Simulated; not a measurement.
# Bi2Cr2O6, r2SCAN: a self-consistent calculation at fixed positions

Program: an electronic-structure code (development build), plane waves with its own PAW datasets. The cell is a known structure type with other elements put in, at an estimated volume. It was generated, and needn't be a real material.

## Input

Lengths are in Å, energies in eV and positions fractional. Keys for the starting density, mixing and convergence are left out.

```yaml
crystal:
  lattice:
    - [5.66504197, 0.0, 0.0]
    - [-2.83252099, 4.90608155, 0.0]
    - [-2.83252099, 1.63536389, 4.69476233]
  atoms:
    - { symbol: Bi, position: [0.0, 0.0, 0.0] }
    - { symbol: Bi, position: [0.5, 0.5, 0.5] }
    - { symbol: Cr, position: [0.22109, 0.77891, 0.66327] }
    - { symbol: Cr, position: [0.72109, 0.27891, 0.16327] }
    - { symbol: O, position: [0.3983, 0.06511, 0.85702] }
    - { symbol: O, position: [0.93489, 0.47617, 0.85702] }
    - { symbol: O, position: [0.52383, 0.6017, 0.85702] }
    - { symbol: O, position: [0.43489, 0.1017, 0.35702] }
    - { symbol: O, position: [0.02383, 0.56511, 0.35702] }
    - { symbol: O, position: [0.8983, 0.97617, 0.35702] }
kpoints:
  mp_grid: { grid: [4, 4, 4], shift: [0.0, 0.0, 0.5] }
magnetization:
  spin_polarized: false
scf:
  occupations: { method: cold, width: 0.071 }
  lower_state_search: "off"
hamiltonian:
  pseudopotentials: { kind: paw }
  xc: r2scan
basis:
  ecutwfc: 500
```

## Result

- Free energy: -34996.2733 eV per cell, -3499.6273 eV per atom (its zero depends on the PAW datasets)
- Energy extrapolated to zero smearing: -34996.2747 eV per cell
- Valence electrons: 94
- k-points at the start of the run: 10
- Spin: not polarised

Electrons near each atom are the smooth valence density's integral over a sphere (radii in Å: Bi 1.40, Cr 1.40, O 0.95). The spheres may overlap, only waves up to 11 Å⁻¹ are summed, and the values aren't ionic charges.

| Atom | Electrons |
|---|---|
| Bi 1 | 12.56 |
| Bi 2 | 12.56 |
| Cr 3 | 13.69 |
| Cr 4 | 13.69 |
| O 5 | 5.67 |
| O 6 | 5.67 |
| O 7 | 5.67 |
| O 8 | 5.67 |
| O 9 | 5.67 |
| O 10 | 5.67 |

Long-wave Fourier components of the smooth valence density, as the integral over the cell of the density times exp(-iG·r), in electrons:

| h k l | d, Å | Re | Im |
|---|---|---|---|
| 0 1 1 | 4.026 | -6.30 | -14.4 |
| 1 0 -1 | 4.026 | -6.30 | 14.4 |
| 1 -1 0 | 4.026 | -6.30 | -14.4 |
| 0 1 -1 | 2.861 | 23.9 | -5.80 |
| 1 0 1 | 2.861 | 23.9 | 5.80 |
| 1 -1 -2 | 2.861 | 23.9 | -5.80 |
| 1 1 0 | 2.833 | 22.9 | 0.00 |
| 1 -2 -1 | 2.833 | 22.9 | 0.00 |
| 2 -1 -1 | 2.833 | 22.9 | 0.00 |
| 1 1 1 | 2.425 | 8.77 | -6.91 |
| 1 1 -1 | 2.425 | -8.77 | -6.91 |
| 1 -2 0 | 2.425 | 8.77 | -6.91 |
| 1 -2 -2 | 2.425 | -8.77 | -6.91 |
| 2 -1 0 | 2.425 | -8.77 | 6.91 |

This state isn't known to be the ground state. Spin polarisation was switched off, and a magnetic state may lie much lower.
